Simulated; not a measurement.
# Er4P8Ni4, PBE: a self-consistent calculation at fixed positions

Program: an electronic-structure code (development build), plane waves with its own PAW datasets. The cell is a known structure type with other elements put in, then strained and with its atoms displaced. It was generated, and needn't be a real material.

## Input

Lengths are in Å, energies in eV and positions fractional. Keys for the starting density, mixing and convergence are left out.

```yaml
crystal:
  lattice:
    - [3.58872, -0.075173, 0.028186]
    - [-0.387008, 18.746053, 0.075804]
    - [0.022491, 0.014807, 3.550852]
  atoms:
    - { symbol: Er, position: [0.249499, 0.112352, 0.733433] }
    - { symbol: Er, position: [0.249688, 0.618194, 0.713417] }
    - { symbol: Er, position: [0.764065, 0.890437, 0.251673] }
    - { symbol: Er, position: [0.690196, 0.379944, 0.268266] }
    - { symbol: P, position: [0.230934, 0.992937, 0.250151] }
    - { symbol: P, position: [0.207032, 0.499597, 0.252196] }
    - { symbol: P, position: [0.697046, 0.006503, 0.7611] }
    - { symbol: P, position: [0.790477, 0.509184, 0.72076] }
    - { symbol: Ni, position: [0.21219, 0.250086, 0.230992] }
    - { symbol: Ni, position: [0.240975, 0.747931, 0.244175] }
    - { symbol: Ni, position: [0.754681, 0.746794, 0.804566] }
    - { symbol: Ni, position: [0.728643, 0.249489, 0.739298] }
    - { symbol: P, position: [0.221503, 0.33429, 0.74917] }
    - { symbol: P, position: [0.312845, 0.841496, 0.731589] }
    - { symbol: P, position: [0.814196, 0.669173, 0.240666] }
    - { symbol: P, position: [0.752901, 0.166196, 0.234496] }
kpoints:
  mp_grid: { grid: [5, 1, 5], shift: [0.5, 0.5, 0.5] }
magnetization:
  spin_polarized: false
scf:
  occupations: { method: fermi_dirac }
  lower_state_search: "off"
hamiltonian:
  pseudopotentials: { kind: paw }
  xc: pbe
basis:
  ecutwfc: 420
```

## Result

- Free energy: -77760.2062 eV per cell, -4860.0129 eV per atom (its zero depends on the PAW datasets)
- Energy extrapolated to zero smearing: -77759.2668 eV per cell
- Valence electrons: 200
- k-points at the start of the run: 13
- Spin: not polarised

Electrons near each atom are the smooth valence density's integral over a sphere (radii in Å: Er 1.40, P 1.39, Ni 1.38). The spheres may overlap, only waves up to 11 Å⁻¹ are summed, and the values aren't ionic charges.

| Atom | Electrons |
|---|---|
| Er 1 | 20.33 |
| Er 2 | 20.38 |
| Er 3 | 20.45 |
| Er 4 | 20.30 |
| P 5 | 4.76 |
| P 6 | 4.69 |
| P 7 | 4.71 |
| P 8 | 4.75 |
| Ni 9 | 18.04 |
| Ni 10 | 18.06 |
| Ni 11 | 18.00 |
| Ni 12 | 18.00 |
| P 13 | 4.97 |
| P 14 | 4.79 |
| P 15 | 5.25 |
| P 16 | 4.91 |

Long-wave Fourier components of the smooth valence density, as its integral over the cell times exp(-iG·r), in electrons:

| h k l | d, Å | Re | Im |
|---|---|---|---|
| 0 1 0 | 18.733 | 1.20 | -0.27 |
| 0 2 0 | 9.367 | -49.9 | -1.50 |
| 0 3 0 | 6.244 | 6.58 | 2.01 |
| 0 4 0 | 4.683 | -0.68 | 2.48 |
| 0 5 0 | 3.747 | -6.93 | 2.72 |
| 1 0 0 | 3.586 | -0.39 | -0.99 |
| 0 0 1 | 3.550 | -1.39 | -1.22 |
| 1 -1 0 | 3.550 | 1.64 | -3.39 |
| 1 1 0 | 3.495 | 3.24 | 5.49 |
| 0 1 1 | 3.494 | 3.22 | 3.99 |
| 0 1 -1 | 3.483 | 2.89 | 4.22 |
| 1 -2 0 | 3.397 | 50.0 | 5.22 |
| 0 2 1 | 3.329 | 47.0 | 3.25 |
| 0 2 -1 | 3.311 | -61.1 | 1.71 |

This state isn't known to be the ground state.
